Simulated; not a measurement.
# N6Th3Li6, PBE: a self-consistent calculation at fixed positions

Program: an electronic-structure code (development build), plane waves with its own PAW datasets. The cell is strained, with displaced atoms. It was generated, and needn't be a real material.

## Input

Lengths are in Å, energies in eV and positions fractional. Keys for the starting density, mixing and convergence are left out.

```yaml
crystal:
  lattice:
    - [3.138812, 5.488936, -0.091711]
    - [-3.276884, 5.568652, -0.06028]
    - [-0.02725, -0.07608, 5.614774]
  atoms:
    - { symbol: "N", position: [0.341086, 0.68883, 0.263906] }
    - { symbol: "N", position: [0.965093, 0.332571, 0.260001] }
    - { symbol: "N", position: [0.669961, 0.998306, 0.289756] }
    - { symbol: "N", position: [0.665397, 0.334197, 0.734354] }
    - { symbol: "N", position: [0.002781, 0.642286, 0.738779] }
    - { symbol: "N", position: [0.327458, 0.008785, 0.724895] }
    - { symbol: Th, position: [0.014215, 0.982638, 0.020493] }
    - { symbol: Th, position: [0.34742, 0.32386, 0.030963] }
    - { symbol: Th, position: [0.658441, 0.653312, 0.94399] }
    - { symbol: Li, position: [0.33226, 0.707034, 0.627875] }
    - { symbol: Li, position: [0.989271, 0.357759, 0.628213] }
    - { symbol: Li, position: [0.698532, 0.958743, 0.61941] }
    - { symbol: Li, position: [0.649548, 0.333535, 0.355647] }
    - { symbol: Li, position: [0.017915, 0.645627, 0.337701] }
    - { symbol: Li, position: [0.327831, 0.025372, 0.407377] }
kpoints:
  mp_grid: { grid: [4, 3, 3], shift: [0.0, 0.0, 0.0] }
magnetization:
  spin_polarized: false
scf:
  occupations: { method: fermi_dirac }
  lower_state_search: "off"
hamiltonian:
  pseudopotentials: { kind: paw }
  xc: pbe
basis:
  ecutwfc: 420
```

## Result

- Free energy: -43244.1790 eV per cell, -2882.9453 eV per atom (its zero depends on the PAW datasets)
- Energy extrapolated to zero smearing: -43244.1787 eV per cell
- Valence electrons: 84
- k-points at the start of the run: 19
- Spin: not polarised

Electrons near each atom are the smooth valence density's integral over a sphere (radii in Å: N 1.02, Th 1.40, Li 1.40). The spheres may overlap, only waves up to 11 Å⁻¹ are summed, and the values aren't ionic charges.

| Atom | Electrons |
|---|---|
| N 1 | 4.77 |
| N 2 | 4.72 |
| N 3 | 4.73 |
| N 4 | 4.74 |
| N 5 | 4.74 |
| N 6 | 4.78 |
| Th 7 | 8.61 |
| Th 8 | 8.57 |
| Th 9 | 8.70 |
| Li 10 | 3.42 |
| Li 11 | 3.47 |
| Li 12 | 3.51 |
| Li 13 | 3.43 |
| Li 14 | 3.15 |
| Li 15 | 3.64 |

Long-wave Fourier components of the smooth valence density, as its integral over the cell times exp(-iG·r), in electrons:

| h k l | d, Å | Re | Im |
|---|---|---|---|
| 0 0 1 | 5.613 | 10.7 | 0.11 |
| 0 1 0 | 5.609 | -0.31 | 0.48 |
| 1 1 0 | 5.526 | 0.82 | -2.00 |
| 1 0 0 | 5.488 | -0.82 | 0.40 |
| 1 1 -1 | 3.993 | -1.22 | 3.11 |
| 0 1 -1 | 3.977 | 1.07 | 1.62 |
| 1 0 -1 | 3.969 | 2.07 | 0.24 |
| 0 1 1 | 3.958 | -4.33 | -1.72 |
| 1 1 1 | 3.885 | 5.13 | -2.24 |
| 1 0 1 | 3.881 | -1.16 | -1.56 |
| 1 2 0 | 3.230 | -1.93 | 1.54 |
| 1 -1 0 | 3.207 | -4.86 | -2.38 |
| 2 1 0 | 3.160 | -4.60 | 0.14 |
| 1 2 -1 | 2.823 | 3.90 | -0.20 |

This state isn't known to be the ground state.
